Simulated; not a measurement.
# Se8Ga2Ti3Sr, r2SCAN: a self-consistent calculation at fixed positions

Program: an electronic-structure code (development build), plane waves with its own PAW datasets. The cell is a crystal's, with a point defect. It was generated, and needn't be a real material.

## Input

Lengths are in Å, energies in eV and positions fractional. Keys for the starting density, mixing and convergence are left out.

```yaml
crystal:
  lattice:
    - [7.972917, 0.010463, 0.039489]
    - [-3.977397, 6.841413, -0.034377]
    - [0.031827, -0.013618, 6.376776]
  atoms:
    - { symbol: Se, position: [0.327335, 0.6571, 0.730184] }
    - { symbol: Se, position: [0.697879, 0.356674, 0.22952] }
    - { symbol: Se, position: [0.657116, 0.846182, 0.229743] }
    - { symbol: Se, position: [0.167465, 0.824699, 0.184174] }
    - { symbol: Se, position: [0.191528, 0.340686, 0.246035] }
    - { symbol: Se, position: [0.80766, 0.663005, 0.778829] }
    - { symbol: Se, position: [0.847831, 0.204455, 0.763939] }
    - { symbol: Se, position: [0.34596, 0.14471, 0.779079] }
    - { symbol: Ga, position: [0.353565, 0.667107, 0.384123] }
    - { symbol: Ga, position: [0.643142, 0.318633, 0.623967] }
    - { symbol: Ti, position: [0.498126, 0.980857, 0.000731] }
    - { symbol: Ti, position: [0.030343, 0.4842, 0.001658] }
    - { symbol: Ti, position: [0.48818, 0.500341, 0.024372] }
    - { symbol: Sr, position: [0.976187, 0.969428, 0.509368] }
kpoints:
  mp_grid: { grid: [3, 3, 3], shift: [0.5, 0.5, 0.5] }
magnetization:
  spin_polarized: false
scf:
  occupations: { method: fermi_dirac, width: 0.0426 }
  lower_state_search: "off"
hamiltonian:
  pseudopotentials: { kind: paw }
  xc: r2scan
basis:
  ecutwfc: 500
```

## Result

- Free energy: -62488.1757 eV per cell, -4463.4411 eV per atom (its zero depends on the PAW datasets)
- Energy extrapolated to zero smearing: -62488.1416 eV per cell
- Valence electrons: 200
- k-points at the start of the run: 14
- Spin: not polarised

Electrons near each atom are the smooth valence density's integral over a sphere (radii in Å: Se 1.40, Ga 1.40, Ti 1.40, Sr 1.40). The spheres may overlap, only waves up to 11 Å⁻¹ are summed, and the values aren't ionic charges.

| Atom | Electrons |
|---|---|
| Se 1 | 15.21 |
| Se 2 | 15.04 |
| Se 3 | 15.26 |
| Se 4 | 15.11 |
| Se 5 | 15.21 |
| Se 6 | 15.13 |
| Se 7 | 15.21 |
| Se 8 | 15.19 |
| Ga 9 | 12.32 |
| Ga 10 | 12.13 |
| Ti 11 | 10.67 |
| Ti 12 | 10.73 |
| Ti 13 | 10.63 |
| Sr 14 | 8.11 |

Long-wave Fourier components of the smooth valence density, as its integral over the cell times exp(-iG·r), in electrons:

| h k l | d, Å | Re | Im |
|---|---|---|---|
| 1 0 0 | 6.898 | -19.0 | -1.46 |
| 1 -1 0 | 6.882 | -16.5 | 4.57 |
| 0 1 0 | 6.847 | -18.1 | 1.80 |
| 0 0 1 | 6.377 | 20.7 | 0.04 |
| 1 -1 1 | 4.703 | 6.09 | -7.78 |
| 1 0 1 | 4.697 | -16.3 | -1.65 |
| 0 1 -1 | 4.676 | -19.1 | -1.19 |
| 1 0 -1 | 4.667 | 7.75 | -3.33 |
| 0 1 1 | 4.656 | 8.96 | 3.49 |
| 1 -1 -1 | 4.652 | -26.1 | -1.77 |
| 2 -1 0 | 3.986 | 17.8 | 0.93 |
| 1 1 0 | 3.966 | 16.0 | -3.34 |
| 1 -2 0 | 3.957 | 17.0 | -10.5 |
| 2 0 0 | 3.449 | -29.1 | 3.61 |

This state isn't known to be the ground state.
